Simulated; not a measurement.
# N2Zn2Li2, r2SCAN: a self-consistent calculation at fixed positions

Program: an electronic-structure code (development build), plane waves with its own PAW datasets. The cell is strained, with displaced atoms. It was generated, and needn't be a real material.

## Input

Lengths are in Å, energies in eV and positions fractional. Keys for the starting density, mixing and convergence are left out.

```yaml
crystal:
  lattice:
    - [-2.16688, 4.890451, 2.271434]
    - [2.355685, 0.035472, 2.389295]
    - [2.368848, 2.535055, 0.02231]
  atoms:
    - { symbol: "N", position: [0.998613, 0.990527, 0.00606] }
    - { symbol: "N", position: [0.494859, 0.504949, 0.022033] }
    - { symbol: Zn, position: [0.376573, 0.11615, 0.76513] }
    - { symbol: Zn, position: [0.875725, 0.636645, 0.772902] }
    - { symbol: Li, position: [0.126429, 0.372692, 0.256726] }
    - { symbol: Li, position: [0.622978, 0.877395, 0.259499] }
kpoints:
  mp_grid: { grid: [4, 6, 6], shift: [0.5, 0.0, 0.0] }
magnetization:
  spin_polarized: false
scf:
  occupations: { method: fermi_dirac }
  lower_state_search: "off"
hamiltonian:
  pseudopotentials: { kind: paw }
  xc: r2scan
basis:
  ecutwfc: 500
```

## Result

- Free energy: -7833.2193 eV per cell, -1305.5365 eV per atom (its zero depends on the PAW datasets)
- Energy extrapolated to zero smearing: -7833.2193 eV per cell
- Valence electrons: 40
- k-points at the start of the run: 72
- Spin: not polarised

Electrons near each atom are the smooth valence density's integral over a sphere (radii in Å: N 1.02, Zn 1.40, Li 1.40). The spheres may overlap, only waves up to 11 Å⁻¹ are summed, and the values aren't ionic charges.

| Atom | Electrons |
|---|---|
| N 1 | 4.95 |
| N 2 | 4.96 |
| Zn 3 | 11.93 |
| Zn 4 | 11.90 |
| Li 5 | 4.02 |
| Li 6 | 3.98 |

Long-wave Fourier components of the smooth valence density, as the integral over the cell of the density times exp(-iG·r), in electrons:

| h k l | d, Å | Re | Im |
|---|---|---|---|
| 1 0 0 | 5.318 | -0.07 | -0.11 |
| 1 0 1 | 2.997 | 0.30 | 0.50 |
| 0 1 0 | 2.870 | 0.78 | 1.01 |
| 0 1 1 | 2.867 | -0.90 | 1.75 |
| 1 1 1 | 2.806 | 4.64 | -12.8 |
| 0 0 1 | 2.766 | 8.29 | 11.8 |
| 1 -1 0 | 2.751 | 6.55 | -12.4 |
| 2 0 0 | 2.659 | 6.52 | 12.5 |
| 2 0 1 | 2.479 | -12.6 | 1.92 |
| 1 1 0 | 2.347 | -12.5 | 0.43 |
| 1 -1 -1 | 2.312 | -12.3 | -1.41 |
| 2 1 1 | 2.219 | -0.92 | -0.34 |
| 2 -1 0 | 2.164 | 0.77 | 0.27 |
| 1 0 -1 | 2.128 | 0.30 | -0.04 |

This state isn't known to be the ground state.
